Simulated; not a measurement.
# Au2Br6Cs2, r2SCAN: a self-consistent calculation at fixed positions

Program: an electronic-structure code (development build), plane waves with its own PAW datasets. The cell matches entry 2206091 of the Crystallography Open Database, at 0.987 times its volume per atom.

## Input

Lengths are in Å, energies in eV and positions fractional. Keys for the starting density, mixing and convergence are left out.

```yaml
crystal:
  lattice:
    - [0.0, 7.724436, 0.0]
    - [7.724436, 0.0, 0.0]
    - [3.862218, 3.862218, -5.628618]
  atoms:
    - { symbol: Au, position: [0.0, 0.0, 0.0] }
    - { symbol: Au, position: [0.5, 0.5, 0.0] }
    - { symbol: Br, position: [0.222, 0.222, 0.0] }
    - { symbol: Br, position: [0.222, 0.778, 0.0] }
    - { symbol: Br, position: [0.778, 0.778, 0.0] }
    - { symbol: Br, position: [0.778, 0.222, 0.0] }
    - { symbol: Br, position: [0.7122, 0.7122, 0.5756] }
    - { symbol: Br, position: [0.2878, 0.2878, 0.4244] }
    - { symbol: Cs, position: [0.75, 0.25, 0.5] }
    - { symbol: Cs, position: [0.25, 0.75, 0.5] }
kpoints:
  mp_grid: { grid: [3, 3, 3], shift: [0.0, 0.0, 0.0] }
magnetization:
  spin_polarized: false
scf:
  occupations: { method: fermi_dirac, width: 0.0112 }
  lower_state_search: "off"
hamiltonian:
  pseudopotentials: { kind: paw }
  xc: r2scan
basis:
  ecutwfc: 500
```

## Result

- Free energy: -54466.3234 eV per cell, -5446.6323 eV per atom (its zero depends on the PAW datasets)
- Energy extrapolated to zero smearing: -54466.3234 eV per cell
- Valence electrons: 98
- k-points at the start of the run: 6
- Spin: not polarised

Electrons near each atom are the smooth valence density's integral over a sphere (radii in Å: Au 1.40, Br 1.40, Cs 1.40). The spheres may overlap, only waves up to 11 Å⁻¹ are summed, and the values aren't ionic charges.

| Atom | Electrons |
|---|---|
| Au 1 | 18.01 |
| Au 2 | 17.89 |
| Br 3 | 6.14 |
| Br 4 | 6.14 |
| Br 5 | 6.14 |
| Br 6 | 6.14 |
| Br 7 | 6.18 |
| Br 8 | 6.18 |
| Cs 9 | 6.67 |
| Cs 10 | 6.67 |

Long-wave Fourier components of the smooth valence density, as its integral over the cell times exp(-iG·r), in electrons:

| h k l | d, Å | Re | Im |
|---|---|---|---|
| 0 1 0 | 6.369 | 1.24 | 0.00 |
| 0 1 1 | 6.369 | 1.24 | 0.00 |
| 1 0 0 | 6.369 | 1.24 | 0.00 |
| 1 0 1 | 6.369 | 1.24 | 0.00 |
| 0 0 1 | 5.629 | 32.1 | 0.00 |
| 1 1 1 | 5.462 | 31.4 | 0.00 |
| 1 -1 0 | 5.462 | 31.4 | 0.00 |
| 1 1 0 | 3.920 | 30.1 | 0.00 |
| 1 1 2 | 3.920 | 30.1 | 0.00 |
| 1 -1 1 | 3.920 | 30.1 | 0.00 |
| 1 -1 -1 | 3.920 | 30.1 | 0.00 |
| 0 2 1 | 3.862 | 29.5 | 0.00 |
| 2 0 1 | 3.862 | 29.5 | 0.00 |
| 0 1 2 | 3.375 | 6.91 | 0.00 |

This state isn't known to be the ground state.
